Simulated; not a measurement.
# Au3Ti3Cs3, PBEsol: a self-consistent calculation at fixed positions

Program: an electronic-structure code (development build), plane waves with its own PAW datasets. The cell is a known structure type with other elements put in, at an estimated volume. It was generated, and needn't be a real material.

## Input

Lengths are in Å, energies in eV and positions fractional. Keys for the starting density, mixing and convergence are left out.

```yaml
crystal:
  lattice:
    - [7.980061, 0.0, 0.0]
    - [-3.990031, 6.910941, 0.0]
    - [0.0, 0.0, 4.471396]
  atoms:
    - { symbol: Au, position: [0.2585, 0.0, 0.5] }
    - { symbol: Au, position: [0.7415, 0.7415, 0.5] }
    - { symbol: Au, position: [0.0, 0.2585, 0.5] }
    - { symbol: Ti, position: [0.5863, 0.0, 0.0] }
    - { symbol: Ti, position: [0.4137, 0.4137, 0.0] }
    - { symbol: Ti, position: [0.0, 0.5863, 0.0] }
    - { symbol: Cs, position: [0.33333, 0.66667, 0.5] }
    - { symbol: Cs, position: [0.66667, 0.33333, 0.5] }
    - { symbol: Cs, position: [0.0, 0.0, 0.0] }
kpoints:
  mp_grid: { grid: [3, 3, 4], shift: [0.0, 0.0, 0.5] }
magnetization:
  spin_polarized: false
scf:
  occupations: { method: fermi_dirac }
  lower_state_search: "off"
hamiltonian:
  pseudopotentials: { kind: paw }
  xc: pbesol
basis:
  ecutwfc: 420
```

## Result

- Free energy: -63187.4794 eV per cell, -7020.8310 eV per atom (its zero depends on the PAW datasets)
- Energy extrapolated to zero smearing: -63187.1938 eV per cell
- Valence electrons: 120
- k-points at the start of the run: 6
- Spin: not polarised

Electrons near each atom are the smooth valence density's integral over a sphere (radii in Å: Au 1.40, Ti 1.40, Cs 1.40). The spheres may overlap, only waves up to 11 Å⁻¹ are summed, and the values aren't ionic charges.

| Atom | Electrons |
|---|---|
| Au 1 | 17.79 |
| Au 2 | 17.79 |
| Au 3 | 17.79 |
| Ti 4 | 10.43 |
| Ti 5 | 10.43 |
| Ti 6 | 10.43 |
| Cs 7 | 6.79 |
| Cs 8 | 6.79 |
| Cs 9 | 6.80 |

Long-wave Fourier components of the smooth valence density, as its integral over the cell times exp(-iG·r), in electrons:

| h k l | d, Å | Re | Im |
|---|---|---|---|
| 0 1 0 | 6.911 | 7.84 | 0.00 |
| 1 0 0 | 6.911 | 7.84 | 0.00 |
| 1 -1 0 | 6.911 | 7.84 | 0.00 |
| 0 0 1 | 4.471 | -23.1 | 0.00 |
| 1 1 0 | 3.990 | -12.8 | -13.7 |
| 2 -1 0 | 3.990 | -12.8 | 13.7 |
| 1 -2 0 | 3.990 | -12.8 | -13.7 |
| 0 1 1 | 3.754 | -9.82 | 0.00 |
| 0 1 -1 | 3.754 | -9.82 | 0.00 |
| 1 0 1 | 3.754 | -9.82 | 0.00 |
| 1 0 -1 | 3.754 | -9.82 | 0.00 |
| 1 -1 1 | 3.754 | -9.82 | 0.00 |
| 1 -1 -1 | 3.754 | -9.82 | 0.00 |
| 0 2 0 | 3.455 | 2.37 | 0.00 |

This state isn't known to be the ground state.
